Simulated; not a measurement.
# F, a composed functional: a self-consistent calculation at fixed positions

Program: an electronic-structure code (development build), plane waves with its own PAW datasets. The system is an isolated atom, molecule or cluster in a periodic box.

## Input

Lengths are in Å, energies in eV and positions fractional. Keys for the starting density, mixing and convergence are left out.

```yaml
crystal:
  lattice:
    - [10.374451, 0.0, 0.0]
    - [0.0, 10.354513, 0.0]
    - [0.0, 0.0, 10.587087]
  atoms:
    - { symbol: F, position: [0.5, 0.5, 0.5], spin: 1.0 }
kpoints:
  mp_grid: { grid: [1, 1, 1], shift: [0.0, 0.0, 0.0] }
magnetization:
  spin_polarized: true
scf:
  occupations: { method: fermi_dirac, width: 0.0168 }
hamiltonian:
  pseudopotentials: { kind: paw }
  xc: { exchange: r2scan, correlation: pbe }
basis:
  ecutwfc: 500
```

## Result

- Free energy: -805.9596 eV per cell, -805.9596 eV per atom (its zero depends on the PAW datasets)
- Energy extrapolated to zero smearing: -805.9596 eV per cell
- Valence electrons: 7
- k-points at the start of the run: 1
- Spin: collinear
- Total spin moment of the cell: about 1.0 μB

Electrons near each atom are the smooth valence density's integral over a sphere (radii in Å: F 0.96). The spheres may overlap, only waves up to 11 Å⁻¹ are summed, and the values aren't ionic charges. The spin moments are the program's own, from other spheres that don't overlap.

| Atom | Electrons | Spin moment, μB |
|---|---|---|
| F 1 | 6.28 | 1.00 |

Long-wave Fourier components of the smooth valence density, as its integral over the cell times exp(-iG·r), in electrons:

| h k l | d, Å | Re | Im |
|---|---|---|---|
| 0 0 1 | 10.587 | -6.82 | 0.00 |
| 1 0 0 | 10.374 | -6.81 | 0.00 |
| 0 1 0 | 10.354 | -6.85 | 0.00 |
| 1 0 1 | 7.410 | 6.64 | 0.00 |
| 1 0 -1 | 7.410 | 6.64 | 0.00 |
| 0 1 1 | 7.403 | 6.68 | 0.00 |
| 0 1 -1 | 7.403 | 6.68 | 0.00 |
| 1 1 0 | 7.329 | 6.67 | 0.00 |
| 1 -1 0 | 7.329 | 6.67 | 0.00 |
| 1 1 1 | 6.026 | -6.50 | 0.00 |
| 1 1 -1 | 6.026 | -6.50 | 0.00 |
| 1 -1 1 | 6.026 | -6.50 | 0.00 |
| 1 -1 -1 | 6.026 | -6.50 | 0.00 |
| 0 0 2 | 5.293 | 6.33 | 0.00 |

This state isn't known to be the ground state.
